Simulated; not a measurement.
# O, PBE: a self-consistent calculation at fixed positions

Program: an electronic-structure code (development build), plane waves with its own PAW datasets. The system is an isolated atom, molecule or cluster in a periodic box.

## Input

Lengths are in Å, energies in eV and positions fractional. Keys for the starting density, mixing and convergence are left out.

```yaml
crystal:
  lattice:
    - [8.768483, 0.0, 0.0]
    - [0.0, 8.002751, 0.0]
    - [0.0, 0.0, 6.756161]
  atoms:
    - { symbol: O, position: [0.783313, 0.468486, 0.573411] }
kpoints:
  mp_grid: { grid: [1, 1, 1], shift: [0.0, 0.0, 0.0] }
magnetization:
  spin_polarized: false
scf:
  occupations: { method: fermi_dirac }
  lower_state_search: "off"
hamiltonian:
  pseudopotentials: { kind: paw }
  xc: pbe
basis:
  ecutwfc: 420
```

## Result

- Free energy: -560.3379 eV per cell, -560.3379 eV per atom (its zero depends on the PAW datasets)
- Energy extrapolated to zero smearing: -560.1469 eV per cell
- Valence electrons: 6
- k-points at the start of the run: 1
- Spin: not polarised

Electrons near each atom are the smooth valence density's integral over a sphere (radii in Å: O 0.95). The spheres may overlap, only waves up to 11 Å⁻¹ are summed, and the values aren't ionic charges.

| Atom | Electrons |
|---|---|
| O 1 | 5.00 |

Long-wave Fourier components of the smooth valence density, as its integral over the cell times exp(-iG·r), in electrons:

| h k l | d, Å | Re | Im |
|---|---|---|---|
| 1 0 0 | 8.768 | 1.19 | 5.60 |
| 0 1 0 | 8.003 | -5.57 | -1.12 |
| 0 0 1 | 6.756 | -4.97 | 2.47 |
| 1 1 0 | 5.911 | -0.06 | -5.43 |
| 1 -1 0 | 5.911 | -2.15 | -4.98 |
| 1 0 1 | 5.352 | -3.30 | -4.16 |
| 1 0 -1 | 5.352 | 1.32 | -5.14 |
| 0 1 1 | 5.162 | 5.08 | -1.37 |
| 0 1 -1 | 5.162 | 4.16 | 3.23 |
| 1 1 1 | 4.449 | 2.30 | 4.49 |
| 1 1 -1 | 4.449 | -2.19 | 4.54 |
| 1 -1 1 | 4.449 | 3.85 | 3.26 |
| 1 -1 -1 | 4.449 | -0.27 | 5.04 |
| 2 0 0 | 4.384 | -4.59 | 2.04 |

This state isn't known to be the ground state.
